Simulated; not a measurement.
# Li3P, a composed functional: a self-consistent calculation at fixed positions

Program: an electronic-structure code (development build), plane waves with its own PAW datasets. The cell is a known structure type with other elements put in, at an estimated volume. It was generated, and needn't be a real material.

## Input

Lengths are in Å, energies in eV and positions fractional. Keys for the starting density, mixing and convergence are left out.

```yaml
crystal:
  lattice:
    - [1.945937, 3.370468, 0.0]
    - [-1.945948, 3.370468, 0.0]
    - [0.0, 0.0, 4.107481]
  atoms:
    - { symbol: Li, position: [0.0, 0.0, 0.5] }
    - { symbol: Li, position: [0.3333, 0.3334, 0.0] }
    - { symbol: Li, position: [0.6666, 0.6667, 0.0] }
    - { symbol: P, position: [0.0, 0.0, 0.0] }
kpoints:
  mp_grid: { grid: [3, 3, 3], shift: [0, 0, 0] }
magnetization:
  spin_polarized: false
scf:
  occupations: { method: fermi_dirac, width: 0.0221 }
hamiltonian:
  pseudopotentials: { kind: paw }
  xc: { preset: r2scan0, exx: 0.07 }
basis:
  ecutwfc: 500
```

## Result

The hybrid ran on the mesh above. Its free energy and density were then corrected to a 5×5×5 mesh, by adding the change that an r2SCAN run showed between the two meshes.

- Free energy: -1375.9326 eV per cell, -343.9832 eV per atom (its zero depends on the PAW datasets)
- Valence electrons: 14
- k-points at the start of the run: 8
- Spin: not polarised

Electrons near each atom are the smooth valence density's integral over a sphere (radii in Å: Li 1.40, P 1.39). The spheres may overlap, only waves up to 11 Å⁻¹ are summed, and the values aren't ionic charges.

| Atom | Electrons |
|---|---|
| Li 1 | 3.45 |
| Li 2 | 3.48 |
| Li 3 | 3.48 |
| P 4 | 4.97 |

Long-wave Fourier components of the smooth valence density, as its integral over the cell times exp(-iG·r), in electrons:

| h k l | d, Å | Re | Im |
|---|---|---|---|
| 0 0 1 | 4.107 | 5.52 | 0.00 |
| 0 1 0 | 3.370 | 2.46 | 0.00 |
| 1 0 0 | 3.370 | 2.46 | 0.00 |
| 1 1 0 | 3.370 | 2.46 | 0.00 |
| 0 1 1 | 2.606 | -2.19 | 0.00 |
| 0 1 -1 | 2.606 | -2.19 | 0.00 |
| 1 0 1 | 2.606 | -2.19 | 0.00 |
| 1 0 -1 | 2.606 | -2.19 | 0.00 |
| 1 1 1 | 2.606 | -2.19 | 0.00 |
| 1 1 -1 | 2.606 | -2.19 | 0.00 |
| 0 0 2 | 2.054 | 4.87 | 0.00 |
| 1 -1 0 | 1.946 | 4.55 | 0.00 |
| 1 2 0 | 1.946 | 4.55 | 0.00 |
| 2 1 0 | 1.946 | 4.55 | 0.00 |

This state isn't known to be the ground state.
